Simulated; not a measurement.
# TiSr3S, r2SCAN: a self-consistent calculation at fixed positions

Program: an electronic-structure code (development build), plane waves with its own PAW datasets. The cell is a known structure type with other elements put in, at an estimated volume. It was generated, and needn't be a real material.

## Input

Lengths are in Å, energies in eV and positions fractional. Keys for the starting density, mixing and convergence are left out.

```yaml
crystal:
  lattice:
    - [5.24201205, 0.0, 0.0]
    - [0.0, 5.24201205, 0.0]
    - [0.0, 0.0, 5.24201205]
  atoms:
    - { symbol: Ti, position: [0.5, 0.5, 0.5] }
    - { symbol: Sr, position: [0.5, 0.0, 0.0] }
    - { symbol: Sr, position: [0.0, 0.5, 0.0] }
    - { symbol: Sr, position: [0.0, 0.0, 0.5] }
    - { symbol: S, position: [0.0, 0.0, 0.0] }
kpoints:
  mp_grid: { grid: [4, 4, 4], shift: [0.0, 0.0, 0.0] }
magnetization:
  spin_polarized: false
scf:
  occupations: { method: fermi_dirac, width: 0.0891 }
  lower_state_search: "off"
hamiltonian:
  pseudopotentials: { kind: paw }
  xc: r2scan
basis:
  ecutwfc: 500
```

## Result

- Free energy: -14075.1602 eV per cell, -2815.0320 eV per atom (its zero depends on the PAW datasets)
- Energy extrapolated to zero smearing: -14075.0218 eV per cell
- Valence electrons: 48
- k-points at the start of the run: 10
- Spin: not polarised

Electrons near each atom are the smooth valence density's integral over a sphere (radii in Å: Ti 1.40, Sr 1.40, S 1.32). The spheres may overlap, only waves up to 11 Å⁻¹ are summed, and the values aren't ionic charges.

| Atom | Electrons |
|---|---|
| Ti 1 | 10.43 |
| Sr 2 | 8.21 |
| Sr 3 | 8.21 |
| Sr 4 | 8.21 |
| S 5 | 5.79 |

Long-wave Fourier components of the smooth valence density, as its integral over the cell times exp(-iG·r), in electrons:

| h k l | d, Å | Re | Im |
|---|---|---|---|
| 0 0 1 | 5.242 | 2.15 | 0.00 |
| 0 1 0 | 5.242 | 2.15 | 0.00 |
| 1 0 0 | 5.242 | 2.15 | 0.00 |
| 0 1 1 | 3.707 | 6.20 | 0.00 |
| 0 1 -1 | 3.707 | 6.20 | 0.00 |
| 1 0 1 | 3.707 | 6.20 | 0.00 |
| 1 0 -1 | 3.707 | 6.20 | 0.00 |
| 1 1 0 | 3.707 | 6.20 | 0.00 |
| 1 -1 0 | 3.707 | 6.20 | 0.00 |
| 1 1 1 | 3.026 | -18.3 | 0.00 |
| 1 1 -1 | 3.026 | -18.3 | 0.00 |
| 1 -1 1 | 3.026 | -18.3 | 0.00 |
| 1 -1 -1 | 3.026 | -18.3 | 0.00 |
| 0 0 2 | 2.621 | 20.5 | 0.00 |

This state isn't known to be the ground state.
